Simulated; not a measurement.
# Cd4P6Br2, PBE: a self-consistent calculation at fixed positions

Program: an electronic-structure code (development build), plane waves with its own PAW datasets. The cell matches entry 1001296 of the Crystallography Open Database, at 1.037 times its volume per atom.

## Input

Lengths are in Å, energies in eV and positions fractional. Keys for the starting density, mixing and convergence are left out.

```yaml
crystal:
  lattice:
    - [4.087774, 4.599442, 0.0]
    - [4.087774, -4.599442, 0.0]
    - [1.363536, 0.0, -7.503031]
  atoms:
    - { symbol: Cd, position: [0.147, 0.853, 0.0] }
    - { symbol: Cd, position: [0.853, 0.147, 0.5] }
    - { symbol: Cd, position: [0.651, 0.357, 0.92] }
    - { symbol: Cd, position: [0.357, 0.651, 0.42] }
    - { symbol: P, position: [0.168, 0.092, 0.685] }
    - { symbol: P, position: [0.092, 0.168, 0.185] }
    - { symbol: P, position: [0.042, 0.458, 0.995] }
    - { symbol: P, position: [0.458, 0.042, 0.495] }
    - { symbol: P, position: [0.418, 0.338, 0.21] }
    - { symbol: P, position: [0.338, 0.418, 0.71] }
    - { symbol: Br, position: [0.623, 0.875, 0.93] }
    - { symbol: Br, position: [0.875, 0.623, 0.43] }
kpoints:
  mp_grid: { grid: [3, 3, 3], shift: [0.0, 0.0, 0.0] }
magnetization:
  spin_polarized: false
scf:
  occupations: { method: fermi_dirac }
  lower_state_search: "off"
hamiltonian:
  pseudopotentials: { kind: paw }
  xc: pbe
basis:
  ecutwfc: 420
```

## Result

- Free energy: -43120.4303 eV per cell, -3593.3692 eV per atom (its zero depends on the PAW datasets)
- Energy extrapolated to zero smearing: -43120.4293 eV per cell
- Valence electrons: 124
- k-points at the start of the run: 10
- Spin: not polarised

Electrons near each atom are the smooth valence density's integral over a sphere (radii in Å: Cd 1.40, P 1.39, Br 1.40). The spheres may overlap, only waves up to 11 Å⁻¹ are summed, and the values aren't ionic charges.

| Atom | Electrons |
|---|---|
| Cd 1 | 18.77 |
| Cd 2 | 18.77 |
| Cd 3 | 18.75 |
| Cd 4 | 18.75 |
| P 5 | 4.69 |
| P 6 | 4.69 |
| P 7 | 4.50 |
| P 8 | 4.50 |
| P 9 | 4.49 |
| P 10 | 4.49 |
| Br 11 | 6.05 |
| Br 12 | 6.05 |

Long-wave Fourier components of the smooth valence density, as the integral over the cell of the density times exp(-iG·r), in electrons:

| h k l | d, Å | Re | Im |
|---|---|---|---|
| 0 1 0 | 6.055 | -0.33 | -4.17 |
| 1 0 0 | 6.055 | -0.33 | -4.17 |
| 0 1 1 | 5.056 | 10.0 | 5.17 |
| 1 0 1 | 5.056 | -10.0 | -5.17 |
| 1 -1 0 | 4.599 | -12.4 | 0.00 |
| 0 1 -1 | 4.430 | -11.2 | 0.28 |
| 1 0 -1 | 4.430 | 11.2 | -0.28 |
| 1 1 0 | 4.022 | 48.4 | -1.65 |
| 1 -1 1 | 3.921 | 10.5 | -45.5 |
| 1 -1 -1 | 3.921 | -10.5 | -45.5 |
| 0 0 2 | 3.752 | 49.0 | 26.0 |
| 0 1 2 | 3.401 | 1.03 | -8.45 |
| 1 0 2 | 3.401 | 1.03 | -8.45 |
| 0 2 0 | 3.028 | -11.6 | 0.29 |

This state isn't known to be the ground state.
